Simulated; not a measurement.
# Ti2Sn2Tm2, a composed functional: a self-consistent calculation at fixed positions

Program: an electronic-structure code (development build), plane waves with its own PAW datasets. The cell is a known structure type with other elements put in, at an estimated volume. It was generated, and needn't be a real material.

## Input

Lengths are in Å, energies in eV and positions fractional. Keys for the starting density, mixing and convergence are left out.

```yaml
crystal:
  lattice:
    - [4.100713, 0.0, 0.0]
    - [0.0, 4.100713, 0.0]
    - [0.0, 0.0, 7.751657]
  atoms:
    - { symbol: Ti, position: [0.75, 0.25, 0.0], spin: 1.0 }
    - { symbol: Ti, position: [0.25, 0.75, 0.0], spin: 1.0 }
    - { symbol: Sn, position: [0.25, 0.25, 0.247] }
    - { symbol: Sn, position: [0.75, 0.75, 0.753] }
    - { symbol: Tm, position: [0.25, 0.25, 0.656], spin: 2.0 }
    - { symbol: Tm, position: [0.75, 0.75, 0.344], spin: 2.0 }
kpoints:
  mp_grid: { grid: [5, 5, 3], shift: [0, 0, 0] }
magnetization:
  spin_polarized: true
scf:
  occupations: { method: fermi_dirac }
hamiltonian:
  pseudopotentials: { kind: paw }
  xc:
    exchange: hjs_pbesol
    correlation: pbesol
    exx: { coeff: 0.219, omega: 0.251 }
basis:
  ecutwfc: 420
```

## Result

- Free energy: -42547.1106 eV per cell, -7091.1851 eV per atom (its zero depends on the PAW datasets)
- Energy extrapolated to zero smearing: -42547.0553 eV per cell
- Valence electrons: 98
- k-points at the start of the run: 12
- Spin: collinear
- Total spin moment of the cell: about 6.3 μB

Electrons near each atom are the smooth valence density's integral over a sphere (radii in Å: Ti 1.40, Sn 1.40, Tm 1.40). The spheres may overlap, only waves up to 11 Å⁻¹ are summed, and the values aren't ionic charges. The spin moments are the program's own, from other spheres that don't overlap.

| Atom | Electrons | Spin moment, μB |
|---|---|---|
| Ti 1 | 10.88 | 0.75 |
| Ti 2 | 10.88 | 0.75 |
| Sn 3 | 12.67 | -0.02 |
| Sn 4 | 12.67 | -0.02 |
| Tm 5 | 20.73 | 2.05 |
| Tm 6 | 20.73 | 2.05 |

Long-wave Fourier components of the smooth valence density, as its integral over the cell times exp(-iG·r), in electrons:

| h k l | d, Å | Re | Im |
|---|---|---|---|
| 0 0 1 | 7.752 | -1.29 | 0.00 |
| 0 0 2 | 3.876 | -16.1 | 0.00 |
| 0 1 1 | 3.625 | 9.58 | 0.00 |
| 0 1 -1 | 3.625 | -9.58 | 0.00 |
| 1 0 1 | 3.625 | 9.58 | 0.00 |
| 1 0 -1 | 3.625 | -9.58 | 0.00 |
| 1 1 0 | 2.900 | -32.3 | 0.00 |
| 1 -1 0 | 2.900 | 32.4 | 0.00 |
| 0 1 2 | 2.817 | -28.1 | 0.00 |
| 0 1 -2 | 2.817 | 28.1 | 0.00 |
| 1 0 2 | 2.817 | -28.1 | 0.00 |
| 1 0 -2 | 2.817 | 28.1 | 0.00 |
| 1 1 1 | 2.716 | 29.2 | 0.00 |
| 1 1 -1 | 2.716 | 29.2 | 0.00 |

This state isn't known to be the ground state. An open f shell has many self-consistent states, and a run often ends in a higher one.
